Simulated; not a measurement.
# TeICa, r2SCAN: a self-consistent calculation at fixed positions

Program: an electronic-structure code (development build), plane waves with its own PAW datasets. The cell is a known structure type with other elements put in, at an estimated volume. It was generated, and needn't be a real material.

## Input

Lengths are in Å, energies in eV and positions fractional. Keys for the starting density, mixing and convergence are left out.

```yaml
crystal:
  lattice:
    - [4.32859, 0.0, 0.0]
    - [-2.164295, 3.748673, 0.0]
    - [0.0, 0.0, 6.807619]
  atoms:
    - { symbol: Te, position: [0.6667, 0.3333, 0.4227] }
    - { symbol: I, position: [0.3333, 0.6667, 0.7214] }
    - { symbol: Ca, position: [0.0, 0.0, 0.0] }
kpoints:
  mp_grid: { grid: [5, 5, 3], shift: [0.0, 0.0, 0.5] }
magnetization:
  spin_polarized: false
scf:
  occupations: { method: fermi_dirac }
  lower_state_search: "off"
hamiltonian:
  pseudopotentials: { kind: paw }
  xc: r2scan
basis:
  ecutwfc: 500
```

## Result

- Free energy: -16346.1629 eV per cell, -5448.7210 eV per atom (its zero depends on the PAW datasets)
- Energy extrapolated to zero smearing: -16346.1002 eV per cell
- Valence electrons: 43
- k-points at the start of the run: 24
- Spin: not polarised

Electrons near each atom are the smooth valence density's integral over a sphere (radii in Å: Te 1.40, I 1.40, Ca 1.40). The spheres may overlap, only waves up to 11 Å⁻¹ are summed, and the values aren't ionic charges.

| Atom | Electrons |
|---|---|
| Te 1 | 13.99 |
| I 2 | 15.16 |
| Ca 3 | 8.29 |

Long-wave Fourier components of the smooth valence density, as its integral over the cell times exp(-iG·r), in electrons:

| h k l | d, Å | Re | Im |
|---|---|---|---|
| 0 0 1 | 6.808 | -6.83 | 8.17 |
| 0 1 0 | 3.749 | -5.02 | 0.71 |
| 1 0 0 | 3.749 | -5.02 | -0.71 |
| 1 -1 0 | 3.749 | -5.04 | 0.71 |
| 0 0 2 | 3.404 | 1.29 | 4.85 |
| 0 1 1 | 3.284 | -2.06 | 3.12 |
| 0 1 -1 | 3.284 | 24.7 | 9.08 |
| 1 0 1 | 3.284 | 24.7 | -9.08 |
| 1 0 -1 | 3.284 | -2.06 | -3.12 |
| 1 -1 1 | 3.284 | -2.05 | 3.12 |
| 1 -1 -1 | 3.284 | 24.7 | 9.08 |
| 0 1 2 | 2.520 | 14.7 | -12.5 |
| 0 1 -2 | 2.520 | -1.53 | -9.08 |
| 1 0 2 | 2.520 | -1.53 | 9.08 |

This state isn't known to be the ground state.
